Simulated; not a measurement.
# Ba8Cu4Br4O8, r2SCAN: a self-consistent calculation at fixed positions

Program: an electronic-structure code (development build), plane waves with its own PAW datasets. The cell is disordered. It was generated, and needn't be a real material.

## Input

Lengths are in Å, energies in eV and positions fractional. Keys for the starting density, mixing and convergence are left out.

```yaml
crystal:
  lattice:
    - [7.728248, -0.598845, 0.429634]
    - [-0.616298, 8.645363, 1.084434]
    - [1.130426, -0.752231, 9.829645]
  atoms:
    - { symbol: Ba, position: [0.03046, 0.185072, 0.509263] }
    - { symbol: Ba, position: [0.184128, 0.935568, 0.781762] }
    - { symbol: Ba, position: [0.030358, 0.988906, 0.165688] }
    - { symbol: Ba, position: [0.20679, 0.618551, 0.523336] }
    - { symbol: Ba, position: [0.596659, 0.702116, 0.906468] }
    - { symbol: Ba, position: [0.650111, 0.211562, 0.108767] }
    - { symbol: Ba, position: [0.872967, 0.557195, 0.277696] }
    - { symbol: Ba, position: [0.564063, 0.326701, 0.713641] }
    - { symbol: Cu, position: [0.794166, 0.062469, 0.815219] }
    - { symbol: Cu, position: [0.444095, 0.112292, 0.465034] }
    - { symbol: Cu, position: [0.459216, 0.559702, 0.229084] }
    - { symbol: Cu, position: [0.597092, 0.8228, 0.378903] }
    - { symbol: Br, position: [0.592973, 0.928608, 0.634902] }
    - { symbol: Br, position: [0.213076, 0.546575, 0.846096] }
    - { symbol: Br, position: [0.33444, 0.385221, 0.03018] }
    - { symbol: Br, position: [0.738388, 0.67334, 0.581094] }
    - { symbol: O, position: [0.479308, 0.021414, 0.921558] }
    - { symbol: O, position: [0.463376, 0.885338, 0.133813] }
    - { symbol: O, position: [0.962462, 0.839462, 0.441646] }
    - { symbol: O, position: [0.73587, 0.239089, 0.380273] }
    - { symbol: O, position: [0.923245, 0.569673, 0.834308] }
    - { symbol: O, position: [0.94359, 0.704313, 0.98921] }
    - { symbol: O, position: [0.309905, 0.88278, 0.322183] }
    - { symbol: O, position: [0.129305, 0.309236, 0.226231] }
kpoints:
  mp_grid: { grid: [3, 2, 2], shift: [0.5, 0.5, 0.5] }
magnetization:
  spin_polarized: false
scf:
  occupations: { method: methfessel_paxton, width: 0.0371 }
  lower_state_search: "off"
hamiltonian:
  pseudopotentials: { kind: paw }
  xc: r2scan
basis:
  ecutwfc: 500
```

## Result

- Free energy: -89956.0336 eV per cell, -3748.1681 eV per atom (its zero depends on the PAW datasets)
- Energy extrapolated to zero smearing: -89956.0341 eV per cell
- Valence electrons: 232
- k-points at the start of the run: 6
- Spin: not polarised

Electrons near each atom are the smooth valence density's integral over a sphere (radii in Å: Ba 1.40, Cu 1.40, Br 1.40, O 0.95). The spheres may overlap, only waves up to 11 Å⁻¹ are summed, and the values aren't ionic charges.

| Atom | Electrons |
|---|---|
| Ba 1 | 7.31 |
| Ba 2 | 7.32 |
| Ba 3 | 7.28 |
| Ba 4 | 7.30 |
| Ba 5 | 7.34 |
| Ba 6 | 7.31 |
| Ba 7 | 7.31 |
| Ba 8 | 7.31 |
| Cu 9 | 18.26 |
| Cu 10 | 18.10 |
| Cu 11 | 18.12 |
| Cu 12 | 18.02 |
| Br 13 | 6.17 |
| Br 14 | 6.14 |
| Br 15 | 6.14 |
| Br 16 | 6.18 |
| O 17 | 5.44 |
| O 18 | 5.30 |
| O 19 | 5.45 |
| O 20 | 5.45 |
| O 21 | 5.35 |
| O 22 | 5.39 |
| O 23 | 5.32 |
| O 24 | 5.45 |

Long-wave Fourier components of the smooth valence density, as its integral over the cell times exp(-iG·r), in electrons:

| h k l | d, Å | Re | Im |
|---|---|---|---|
| 0 0 1 | 9.750 | -15.6 | -17.5 |
| 0 1 0 | 8.630 | 24.0 | 16.3 |
| 1 0 0 | 7.559 | -37.6 | 17.4 |
| 0 1 1 | 6.685 | -6.75 | 13.5 |
| 1 0 1 | 6.581 | -2.32 | 21.0 |
| 0 1 -1 | 6.261 | -24.7 | -15.9 |
| 1 -1 0 | 6.160 | -5.02 | 17.4 |
| 1 0 -1 | 5.509 | 25.0 | -20.7 |
| 1 -1 1 | 5.463 | 12.7 | -6.94 |
| 1 1 0 | 5.308 | -10.2 | 10.2 |
| 1 1 1 | 5.030 | -6.03 | 11.8 |
| 1 -1 -1 | 4.985 | 0.53 | 17.0 |
| 0 0 2 | 4.875 | -10.5 | 36.6 |
| 1 0 2 | 4.485 | -19.0 | -10.8 |

This state isn't known to be the ground state.
